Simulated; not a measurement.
# O6PtNa2H6, PBE: a self-consistent calculation at fixed positions

Program: an electronic-structure code (development build), plane waves with its own PAW datasets. The cell is strained, with displaced atoms. It was generated, and needn't be a real material.

## Input

Lengths are in Å, energies in eV and positions fractional. Keys for the starting density, mixing and convergence are left out.

```yaml
crystal:
  lattice:
    - [2.985641, 5.356919, -0.049056]
    - [-2.936769, 5.328702, -0.033521]
    - [-0.012668, -0.038878, 4.819186]
  atoms:
    - { symbol: O, position: [0.290718, 0.730042, 0.255218] }
    - { symbol: O, position: [0.97767, 0.287884, 0.248238] }
    - { symbol: O, position: [0.729773, 0.973618, 0.254411] }
    - { symbol: O, position: [0.707144, 0.264412, 0.73715] }
    - { symbol: O, position: [0.026174, 0.696122, 0.746098] }
    - { symbol: O, position: [0.272456, 0.022555, 0.74981] }
    - { symbol: Pt, position: [0.995237, 0.00362, 0.001735] }
    - { symbol: Na, position: [0.314143, 0.337143, 0.003582] }
    - { symbol: Na, position: [0.666126, 0.672156, 0.008576] }
    - { symbol: H, position: [0.34679, 0.801545, 0.395261] }
    - { symbol: H, position: [0.853221, 0.34167, 0.402219] }
    - { symbol: H, position: [0.818192, 0.838863, 0.400952] }
    - { symbol: H, position: [0.655569, 0.201417, 0.594677] }
    - { symbol: H, position: [0.153762, 0.66037, 0.604993] }
    - { symbol: H, position: [0.203851, 0.139749, 0.593636] }
kpoints:
  mp_grid: { grid: [4, 4, 4], shift: [0.0, 0.0, 0.0] }
magnetization:
  spin_polarized: false
scf:
  occupations: { method: fermi_dirac }
  lower_state_search: "off"
hamiltonian:
  pseudopotentials: { kind: paw }
  xc: pbe
basis:
  ecutwfc: 420
```

## Result

- Free energy: -18996.4499 eV per cell, -1266.4300 eV per atom (its zero depends on the PAW datasets)
- Energy extrapolated to zero smearing: -18996.4499 eV per cell
- Valence electrons: 78
- k-points at the start of the run: 36
- Spin: not polarised

Electrons near each atom are the smooth valence density's integral over a sphere (radii in Å: O 0.95, Pt 1.40, Na 1.40, H 0.66). The spheres may overlap, only waves up to 11 Å⁻¹ are summed, and the values aren't ionic charges.

| Atom | Electrons |
|---|---|
| O 1 | 5.82 |
| O 2 | 5.80 |
| O 3 | 5.76 |
| O 4 | 5.86 |
| O 5 | 5.78 |
| O 6 | 5.79 |
| Pt 7 | 16.99 |
| Na 8 | 8.32 |
| Na 9 | 8.31 |
| H 10 | 1.10 |
| H 11 | 0.99 |
| H 12 | 0.98 |
| H 13 | 1.21 |
| H 14 | 1.03 |
| H 15 | 1.06 |

Long-wave Fourier components of the smooth valence density, as its integral over the cell times exp(-iG·r), in electrons:

| h k l | d, Å | Re | Im |
|---|---|---|---|
| 1 1 0 | 5.342 | 13.2 | 0.00 |
| 1 0 0 | 5.200 | 14.9 | -0.19 |
| 0 1 0 | 5.159 | 14.1 | -0.09 |
| 0 0 1 | 4.819 | 25.5 | -0.74 |
| 1 1 -1 | 3.607 | 6.08 | -0.31 |
| 1 0 -1 | 3.556 | 2.86 | -0.30 |
| 1 1 1 | 3.550 | 0.63 | -0.68 |
| 0 1 -1 | 3.527 | 1.89 | 0.12 |
| 0 1 1 | 3.516 | 7.24 | -0.17 |
| 1 0 1 | 3.513 | 7.95 | -0.42 |
| 2 1 0 | 3.065 | 11.1 | 1.64 |
| 1 2 0 | 3.040 | 11.3 | -0.96 |
| 1 -1 0 | 2.961 | 10.6 | 1.97 |
| 2 2 0 | 2.671 | -3.55 | -0.43 |

This state isn't known to be the ground state.
